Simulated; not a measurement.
# Hg2F2, a composed functional: a self-consistent calculation at fixed positions

Program: an electronic-structure code (development build), plane waves with its own PAW datasets. The cell matches entry 9008977 of the Crystallography Open Database, at 1.031 times its volume per atom.

## Input

Lengths are in Å, energies in eV and positions fractional. Keys for the starting density, mixing and convergence are left out.

```yaml
crystal:
  lattice:
    - [0.0, 3.697059, 0.0]
    - [3.697059, 0.0, 0.0]
    - [1.848529, 1.848529, -5.505183]
  atoms:
    - { symbol: Hg, position: [0.111, 0.111, 0.778] }
    - { symbol: Hg, position: [0.889, 0.889, 0.222] }
    - { symbol: F, position: [0.323, 0.323, 0.354] }
    - { symbol: F, position: [0.677, 0.677, 0.646] }
kpoints:
  mp_grid: { grid: [5, 5, 3], shift: [0.5, 0.5, 0.0] }
magnetization:
  spin_polarized: false
scf:
  occupations: { method: fermi_dirac }
  lower_state_search: "off"
hamiltonian:
  pseudopotentials: { kind: paw }
  xc:
    exchange: { pbe: { weight: 1.0, kappa: 0.958, mu: 0.2267 } }
    correlation: pbe
basis:
  ecutwfc: 420
```

## Result

- Free energy: -29278.4799 eV per cell, -7319.6200 eV per atom (its zero depends on the PAW datasets)
- Energy extrapolated to zero smearing: -29278.4798 eV per cell
- Valence electrons: 54
- k-points at the start of the run: 24
- Spin: not polarised

Electrons near each atom are the smooth valence density's integral over a sphere (radii in Å: Hg 1.40, F 0.96). The spheres may overlap, only waves up to 11 Å⁻¹ are summed, and the values aren't ionic charges.

| Atom | Electrons |
|---|---|
| Hg 1 | 18.50 |
| Hg 2 | 18.50 |
| F 3 | 6.62 |
| F 4 | 6.62 |

Long-wave Fourier components of the smooth valence density, as its integral over the cell times exp(-iG·r), in electrons:

| h k l | d, Å | Re | Im |
|---|---|---|---|
| 0 0 1 | 5.505 | -1.86 | 0.00 |
| 0 1 0 | 3.505 | 16.2 | 0.00 |
| 0 1 1 | 3.505 | 16.2 | 0.00 |
| 1 0 0 | 3.505 | 16.2 | 0.00 |
| 1 0 1 | 3.505 | 16.2 | 0.00 |
| 0 0 2 | 2.753 | -24.4 | 0.00 |
| 1 1 1 | 2.614 | 32.1 | 0.00 |
| 1 -1 0 | 2.614 | 32.1 | 0.00 |
| 0 1 2 | 2.605 | -0.88 | 0.00 |
| 0 1 -1 | 2.605 | -0.88 | 0.00 |
| 1 0 2 | 2.605 | -0.88 | 0.00 |
| 1 0 -1 | 2.605 | -0.88 | 0.00 |
| 1 1 2 | 2.361 | -2.09 | 0.00 |
| 1 1 0 | 2.361 | -2.09 | 0.00 |

This state isn't known to be the ground state.
